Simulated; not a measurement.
# Ni3Dy, a composed functional: a self-consistent calculation at fixed positions

Program: an electronic-structure code (development build), plane waves with its own PAW datasets. The cell is a known structure type with other elements put in, at an estimated volume. It was generated, and needn't be a real material.

## Input

Lengths are in Å, energies in eV and positions fractional. Keys for the starting density, mixing and convergence are left out.

```yaml
crystal:
  lattice:
    - [0.0, 3.34255873, 3.34255873]
    - [3.34255873, 0.0, 3.34255873]
    - [3.34255873, 3.34255873, 0.0]
  atoms:
    - { symbol: Ni, position: [0.5, 0.5, 0.5] }
    - { symbol: Ni, position: [0.25, 0.25, 0.25] }
    - { symbol: Ni, position: [0.75, 0.75, 0.75] }
    - { symbol: Dy, position: [0.0, 0.0, 0.0] }
kpoints:
  mp_grid: { grid: [5, 5, 5], shift: [0.0, 0.0, 0.0] }
magnetization:
  spin_polarized: false
scf:
  occupations: { method: methfessel_paxton, width: 0.0123 }
  lower_state_search: "off"
hamiltonian:
  pseudopotentials: { kind: paw }
  xc: { exchange: rpw86, correlation: lyp }
basis:
  ecutwfc: 420
```

## Result

- Free energy: -28260.7259 eV per cell, -7065.1815 eV per atom (its zero depends on the PAW datasets)
- Energy extrapolated to zero smearing: -28260.7259 eV per cell
- Valence electrons: 74
- k-points at the start of the run: 10
- Spin: not polarised

Electrons near each atom are the smooth valence density's integral over a sphere (radii in Å: Ni 1.38, Dy 1.40). The spheres may overlap, only waves up to 11 Å⁻¹ are summed, and the values aren't ionic charges.

| Atom | Electrons |
|---|---|
| Ni 1 | 17.22 |
| Ni 2 | 17.33 |
| Ni 3 | 17.33 |
| Dy 4 | 17.89 |

Long-wave Fourier components of the smooth valence density, as its integral over the cell times exp(-iG·r), in electrons:

| h k l | d, Å | Re | Im |
|---|---|---|---|
| 0 0 1 | 3.860 | -0.39 | 0.00 |
| 0 1 0 | 3.860 | -0.39 | 0.00 |
| 1 0 0 | 3.860 | -0.39 | 0.00 |
| 1 1 1 | 3.860 | -0.39 | 0.00 |
| 0 1 1 | 3.343 | -0.76 | 0.00 |
| 1 0 1 | 3.343 | -0.76 | 0.00 |
| 1 1 0 | 3.343 | -0.76 | 0.00 |
| 0 1 -1 | 2.364 | 46.0 | 0.00 |
| 1 0 -1 | 2.364 | 46.0 | 0.00 |
| 1 1 2 | 2.364 | 46.0 | 0.00 |
| 1 2 1 | 2.364 | 46.0 | 0.00 |
| 1 -1 0 | 2.364 | 46.0 | 0.00 |
| 2 1 1 | 2.364 | 46.0 | 0.00 |
| 0 1 2 | 2.016 | -1.83 | 0.00 |

A later search on this cell and these settings reached a state 53 meV per atom lower, so the state above isn't the ground state.
